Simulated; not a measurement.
# Ni4W, PBE: a self-consistent calculation at fixed positions

Program: an electronic-structure code (development build), plane waves with its own PAW datasets. The cell matches entry 1523560 of the Crystallography Open Database, at 1.009 times its volume per atom.

## Input

Lengths are in Å, energies in eV and positions fractional. Keys for the starting density, mixing and convergence are left out.

```yaml
crystal:
  lattice:
    - [0.0, 0.0, 3.563292]
    - [2.873299, -2.873299, 1.781646]
    - [2.873299, 2.873299, -1.781646]
  atoms:
    - { symbol: Ni, position: [0.4, 0.8, 0.6] }
    - { symbol: Ni, position: [0.2, 0.4, 0.8] }
    - { symbol: Ni, position: [0.6, 0.2, 0.4] }
    - { symbol: Ni, position: [0.8, 0.6, 0.2] }
    - { symbol: W, position: [0.0, 0.0, 0.0] }
kpoints:
  mp_grid: { grid: [6, 5, 5], shift: [0.0, 0.5, 0.5] }
magnetization:
  spin_polarized: false
scf:
  occupations: { method: gaussian, width: 0.0171 }
  lower_state_search: "off"
hamiltonian:
  pseudopotentials: { kind: paw }
  xc: pbe
basis:
  ecutwfc: 420
```

## Result

- Free energy: -33744.2797 eV per cell, -6748.8559 eV per atom (its zero depends on the PAW datasets)
- Energy extrapolated to zero smearing: -33744.2793 eV per cell
- Valence electrons: 86
- k-points at the start of the run: 76
- Spin: not polarised

Electrons near each atom are the smooth valence density's integral over a sphere (radii in Å: Ni 1.38, W 1.40). The spheres may overlap, only waves up to 11 Å⁻¹ are summed, and the values aren't ionic charges.

| Atom | Electrons |
|---|---|
| Ni 1 | 18.08 |
| Ni 2 | 18.08 |
| Ni 3 | 18.08 |
| Ni 4 | 18.08 |
| W 5 | 12.66 |

Long-wave Fourier components of the smooth valence density, as its integral over the cell times exp(-iG·r), in electrons:

| h k l | d, Å | Re | Im |
|---|---|---|---|
| 0 0 1 | 4.064 | -5.68 | 0.00 |
| 0 1 0 | 4.064 | -5.68 | 0.00 |
| 1 0 0 | 3.028 | -6.33 | 0.00 |
| 1 0 -1 | 3.028 | -6.33 | 0.00 |
| 1 1 0 | 3.028 | -6.33 | 0.00 |
| 1 1 -1 | 3.028 | -6.33 | 0.00 |
| 0 1 1 | 2.873 | -6.46 | 0.00 |
| 0 1 -1 | 2.873 | -6.46 | 0.00 |
| 1 0 1 | 2.084 | 47.3 | 0.00 |
| 1 0 -2 | 2.084 | -6.60 | 0.00 |
| 1 1 1 | 2.084 | -6.60 | 0.00 |
| 1 1 -2 | 2.084 | 47.3 | 0.00 |
| 1 2 0 | 2.084 | 47.3 | 0.00 |
| 1 2 -1 | 2.084 | -6.60 | 0.00 |

This state isn't known to be the ground state.
